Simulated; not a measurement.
# Fe4P2O10, r2SCAN: a self-consistent calculation at fixed positions

Program: an electronic-structure code (development build), plane waves with its own PAW datasets. The cell matches entry 1545074 of the Crystallography Open Database, at 0.968 times its volume per atom.

## Input

Lengths are in Å, energies in eV and positions fractional. Keys for the starting density, mixing and convergence are left out.

```yaml
crystal:
  lattice:
    - [-2.63949095, 2.63949095, 6.16194504]
    - [2.63949095, -2.63949095, 6.16194504]
    - [2.63949095, 2.63949095, -6.16194504]
  atoms:
    - { symbol: Fe, position: [0.5, 0.5, 0.0] }
    - { symbol: Fe, position: [0.5, 0.0, 0.0] }
    - { symbol: Fe, position: [0.0, 0.5, 0.5] }
    - { symbol: Fe, position: [0.5, 0.5, 0.5] }
    - { symbol: P, position: [0.875, 0.125, 0.75] }
    - { symbol: P, position: [0.125, 0.875, 0.25] }
    - { symbol: O, position: [0.3025, 0.8075, 0.495] }
    - { symbol: O, position: [0.8075, 0.8125, 0.505] }
    - { symbol: O, position: [0.8125, 0.8075, 0.005] }
    - { symbol: O, position: [0.8075, 0.3025, 0.995] }
    - { symbol: O, position: [0.6975, 0.1925, 0.505] }
    - { symbol: O, position: [0.1925, 0.6975, 0.005] }
    - { symbol: O, position: [0.1875, 0.1925, 0.995] }
    - { symbol: O, position: [0.1925, 0.1875, 0.495] }
    - { symbol: O, position: [0.625, 0.375, 0.25] }
    - { symbol: O, position: [0.375, 0.625, 0.75] }
kpoints:
  mp_grid: { grid: [4, 4, 5], shift: [0.5, 0.5, 0.0] }
magnetization:
  spin_polarized: false
scf:
  occupations: { method: fermi_dirac }
  lower_state_search: "off"
hamiltonian:
  pseudopotentials: { kind: paw }
  xc: r2scan
total_charge: -2
basis:
  ecutwfc: 500
```

## Result

- Free energy: -25128.5808 eV per cell, -1570.5363 eV per atom (its zero depends on the PAW datasets)
- Energy extrapolated to zero smearing: -25128.5766 eV per cell
- Valence electrons: 136
- k-points at the start of the run: 26
- Spin: not polarised

Electrons near each atom are the smooth valence density's integral over a sphere (radii in Å: Fe 1.40, P 1.39, O 0.95). The spheres may overlap, only waves up to 11 Å⁻¹ are summed, and the values aren't ionic charges.

| Atom | Electrons |
|---|---|
| Fe 1 | 16.25 |
| Fe 2 | 16.25 |
| Fe 3 | 16.25 |
| Fe 4 | 16.25 |
| P 5 | 9.85 |
| P 6 | 9.85 |
| O 7 | 5.99 |
| O 8 | 5.99 |
| O 9 | 5.99 |
| O 10 | 5.99 |
| O 11 | 5.99 |
| O 12 | 5.99 |
| O 13 | 5.99 |
| O 14 | 5.99 |
| O 15 | 5.74 |
| O 16 | 5.74 |

Long-wave Fourier components of the smooth valence density, as its integral over the cell times exp(-iG·r), in electrons:

| h k l | d, Å | Re | Im |
|---|---|---|---|
| 0 1 0 | 4.853 | -22.8 | 0.00 |
| 0 1 -1 | 4.853 | 22.8 | 0.00 |
| 1 0 0 | 4.853 | -22.8 | 0.00 |
| 1 0 -1 | 4.853 | -22.8 | 0.00 |
| 1 2 -1 | 3.242 | -35.8 | 0.00 |
| 1 2 -2 | 3.242 | -35.8 | 0.00 |
| 2 1 -1 | 3.242 | 35.8 | 0.00 |
| 2 1 -2 | 3.242 | -35.8 | 0.00 |
| 0 2 -1 | 3.193 | -13.7 | 0.00 |
| 1 1 0 | 3.193 | 13.7 | 0.00 |
| 1 1 -2 | 3.193 | -13.7 | 0.00 |
| 2 0 -1 | 3.193 | 13.7 | 0.00 |
| 2 2 -2 | 3.081 | 38.2 | 0.00 |
| 1 -1 1 | 2.639 | -10.3 | 0.00 |

This state isn't known to be the ground state.
